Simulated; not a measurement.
# La2Sb4Si2Se, r2SCAN: a self-consistent calculation at fixed positions

Program: an electronic-structure code (development build), plane waves with its own PAW datasets. The cell is a known structure type with other elements put in, then strained and with its atoms displaced. It was generated, and needn't be a real material.

## Input

Lengths are in Å, energies in eV and positions fractional. Keys for the starting density, mixing and convergence are left out.

```yaml
crystal:
  lattice:
    - [4.636016, -0.027979, 0.00416]
    - [2.38909, -11.680942, 5.1e-05]
    - [-0.004385, -0.000842, -4.872808]
  atoms:
    - { symbol: La, position: [0.183585, 0.664307, 0.993382] }
    - { symbol: La, position: [0.800374, 0.333709, 0.038482] }
    - { symbol: Sb, position: [0.068795, 0.888847, 0.467733] }
    - { symbol: Sb, position: [0.939948, 0.117507, 0.507663] }
    - { symbol: Sb, position: [0.449497, 0.105452, 0.992494] }
    - { symbol: Sb, position: [0.519539, 0.901256, 0.004935] }
    - { symbol: Si, position: [0.26588, 0.425952, 0.500759] }
    - { symbol: Si, position: [0.712957, 0.564298, 0.49492] }
    - { symbol: Se, position: [0.992913, 0.008388, 0.010412] }
kpoints:
  mp_grid: { grid: [4, 2, 4], shift: [0.5, 0.0, 0.0] }
magnetization:
  spin_polarized: false
scf:
  occupations: { method: fermi_dirac }
  lower_state_search: "off"
hamiltonian:
  pseudopotentials: { kind: paw }
  xc: r2scan
basis:
  ecutwfc: 500
```

## Result

- Free energy: -45278.3516 eV per cell, -5030.9280 eV per atom (its zero depends on the PAW datasets)
- Energy extrapolated to zero smearing: -45278.2735 eV per cell
- Valence electrons: 106
- k-points at the start of the run: 16
- Spin: not polarised

Electrons near each atom are the smooth valence density's integral over a sphere (radii in Å: La 1.40, Sb 1.40, Si 1.40, Se 1.40). The spheres may overlap, only waves up to 11 Å⁻¹ are summed, and the values aren't ionic charges.

| Atom | Electrons |
|---|---|
| La 1 | 8.04 |
| La 2 | 8.07 |
| Sb 3 | 13.19 |
| Sb 4 | 13.18 |
| Sb 5 | 13.44 |
| Sb 6 | 13.42 |
| Si 7 | 2.91 |
| Si 8 | 2.90 |
| Se 9 | 15.61 |

Long-wave Fourier components of the smooth valence density, as its integral over the cell times exp(-iG·r), in electrons:

| h k l | d, Å | Re | Im |
|---|---|---|---|
| 0 1 0 | 11.666 | 43.2 | -2.01 |
| 0 2 0 | 5.833 | 20.8 | -1.79 |
| 0 0 1 | 4.873 | 22.4 | -4.01 |
| 1 1 0 | 4.558 | 21.1 | -2.42 |
| 1 0 0 | 4.536 | 15.8 | -1.99 |
| 0 1 1 | 4.497 | 12.8 | -1.71 |
| 0 1 -1 | 4.496 | 11.2 | 1.01 |
| 1 2 0 | 4.003 | 4.34 | -2.46 |
| 1 -1 0 | 3.961 | -1.07 | -0.93 |
| 0 3 0 | 3.889 | 3.41 | -0.66 |
| 0 2 1 | 3.740 | 12.6 | -2.10 |
| 0 2 -1 | 3.739 | 3.52 | -0.97 |
| 1 1 -1 | 3.331 | -16.9 | 2.98 |
| 1 1 1 | 3.326 | -18.2 | -3.00 |

This state isn't known to be the ground state.
